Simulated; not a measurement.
# S7Hf2, a composed functional: a self-consistent calculation at fixed positions

Program: an electronic-structure code (development build), plane waves with its own PAW datasets. The system is an isolated atom, molecule or cluster in a periodic box.

## Input

Lengths are in Å, energies in eV and positions fractional. Keys for the starting density, mixing and convergence are left out.

```yaml
crystal:
  lattice:
    - [13.930233, 0.0, 0.0]
    - [0.0, 13.849755, 0.0]
    - [0.0, 0.0, 15.5336]
  atoms:
    - { symbol: S, position: [0.65538242, 0.436720237, 0.549184434] }
    - { symbol: Hf, position: [0.503783037, 0.510298283, 0.549086862] }
    - { symbol: S, position: [0.460336078, 0.427013428, 0.690953591] }
    - { symbol: S, position: [0.584934617, 0.653379909, 0.626060464] }
    - { symbol: S, position: [0.530923062, 0.582219794, 0.404580201] }
    - { symbol: S, position: [0.423901251, 0.382707245, 0.466023858] }
    - { symbol: Hf, position: [0.448066002, 0.452647433, 0.311353356] }
    - { symbol: S, position: [0.603631923, 0.346620091, 0.309046409] }
    - { symbol: S, position: [0.34461758, 0.612581578, 0.568245697] }
kpoints:
  mp_grid: { grid: [1, 1, 1], shift: [0.0, 0.0, 0.0] }
magnetization:
  spin_polarized: true
scf:
  occupations: { method: fermi_dirac }
hamiltonian:
  pseudopotentials: { kind: paw }
  xc: { exchange: rpbe, correlation: lda }
total_charge: 1
basis:
  ecutwfc: 420
```

## Result

- Free energy: -38086.8062 eV per cell, -4231.8674 eV per atom (its zero depends on the PAW datasets)
- Energy extrapolated to zero smearing: -38086.7282 eV per cell
- Valence electrons: 93
- k-points at the start of the run: 1
- Spin: collinear
- Total spin moment of the cell: about 6.9 μB

Electrons near each atom are the smooth valence density's integral over a sphere (radii in Å: S 1.32, Hf 1.40). The spheres may overlap, only waves up to 11 Å⁻¹ are summed, and the values aren't ionic charges. The spin moments are the program's own, from other spheres that don't overlap.

| Atom | Electrons | Spin moment, μB |
|---|---|---|
| S 1 | 5.06 | 0.76 |
| Hf 2 | 24.10 | -0.08 |
| S 3 | 4.93 | 0.98 |
| S 4 | 4.91 | 1.02 |
| S 5 | 5.23 | 0.28 |
| S 6 | 5.23 | 0.30 |
| Hf 7 | 23.66 | -0.10 |
| S 8 | 4.93 | 0.61 |
| S 9 | 4.87 | 1.15 |

Long-wave Fourier components of the smooth valence density, as its integral over the cell times exp(-iG·r), in electrons:

| h k l | d, Å | Re | Im |
|---|---|---|---|
| 0 0 1 | 15.534 | -63.2 | -11.6 |
| 1 0 0 | 13.930 | -81.0 | -3.69 |
| 0 1 0 | 13.850 | -79.4 | -7.78 |
| 1 0 1 | 10.371 | 50.3 | 12.7 |
| 1 0 -1 | 10.371 | 58.8 | -10.4 |
| 0 1 1 | 10.338 | 42.0 | 11.2 |
| 0 1 -1 | 10.338 | 66.8 | -9.66 |
| 1 1 0 | 9.822 | 70.2 | 11.7 |
| 1 -1 0 | 9.822 | 70.1 | -2.53 |
| 1 1 1 | 8.301 | -33.2 | -12.5 |
| 1 1 -1 | 8.301 | -63.0 | 8.63 |
| 1 -1 1 | 8.301 | -52.5 | -10.4 |
| 1 -1 -1 | 8.301 | -41.8 | 9.83 |
| 0 0 2 | 7.767 | 9.52 | -2.08 |

This state isn't known to be the ground state.
